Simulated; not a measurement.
# SeO2Gd2, a composed functional: a self-consistent calculation at fixed positions

Program: an electronic-structure code (development build), plane waves with its own PAW datasets. The cell matches entry 2310835 of the Crystallography Open Database, at 0.987 times its volume per atom.

## Input

Lengths are in Å, energies in eV and positions fractional. Keys for the starting density, mixing and convergence are left out.

```yaml
crystal:
  lattice:
    - [3.8557, 0.0, 0.0]
    - [-1.92785, 3.339138, 0.0]
    - [0.0, 0.0, 6.823385]
  atoms:
    - { symbol: Se, position: [0.0, 0.0, 0.0] }
    - { symbol: O, position: [0.3333, 0.6667, 0.62] }
    - { symbol: O, position: [0.6667, 0.3333, 0.38] }
    - { symbol: Gd, position: [0.3333, 0.6667, 0.29], spin: 7.0 }
    - { symbol: Gd, position: [0.6667, 0.3333, 0.71], spin: -7.0 }
kpoints:
  mp_grid: { grid: [3, 3, 2], shift: [0, 0, 0] }
magnetization:
  spin_polarized: true
scf:
  occupations: { method: fermi_dirac }
hamiltonian:
  pseudopotentials: { kind: paw }
  xc:
    exchange: hjs_pbesol
    correlation: pbesol
    exx: { coeff: 0.342, omega: 0.215 }
basis:
  ecutwfc: 420
```

## Result

The hybrid ran on the mesh above. Its free energy and density were then corrected to a 5×5×3 mesh, by adding the change that a PBEsol run showed between the two meshes.

- Free energy: -25119.8545 eV per cell, -5023.9709 eV per atom (its zero depends on the PAW datasets)
- Valence electrons: 64
- k-points at the start of the run: 8
- Spin: collinear
- Total spin moment of the cell: about 0.0 μB

Electrons near each atom are the smooth valence density's integral over a sphere (radii in Å: Se 1.40, O 0.95, Gd 1.40). The spheres may overlap, only waves up to 11 Å⁻¹ are summed, and the values aren't ionic charges. The spin moments are the program's own, from other spheres that don't overlap.

| Atom | Electrons | Spin moment, μB |
|---|---|---|
| Se 1 | 15.27 | 0.00 |
| O 2 | 5.77 | 0.02 |
| O 3 | 5.77 | -0.02 |
| Gd 4 | 15.76 | 6.87 |
| Gd 5 | 15.76 | -6.87 |

Long-wave Fourier components of the smooth valence density, as its integral over the cell times exp(-iG·r), in electrons:

| h k l | d, Å | Re | Im |
|---|---|---|---|
| 0 0 1 | 6.823 | -1.37 | 0.00 |
| 0 0 2 | 3.412 | -7.62 | 0.00 |
| 0 1 0 | 3.339 | -4.58 | 0.00 |
| 1 0 0 | 3.339 | -4.58 | 0.00 |
| 1 -1 0 | 3.339 | -4.59 | 0.00 |
| 0 1 1 | 2.999 | 29.0 | 0.00 |
| 0 1 -1 | 2.999 | 4.97 | 0.00 |
| 1 0 1 | 2.999 | 4.97 | 0.00 |
| 1 0 -1 | 2.999 | 29.0 | 0.00 |
| 1 -1 1 | 2.999 | 29.0 | 0.00 |
| 1 -1 -1 | 2.999 | 4.99 | 0.00 |
| 0 1 2 | 2.386 | 15.8 | 0.00 |
| 0 1 -2 | 2.386 | 16.5 | 0.00 |
| 1 0 2 | 2.386 | 16.5 | 0.00 |

This state isn't known to be the ground state.
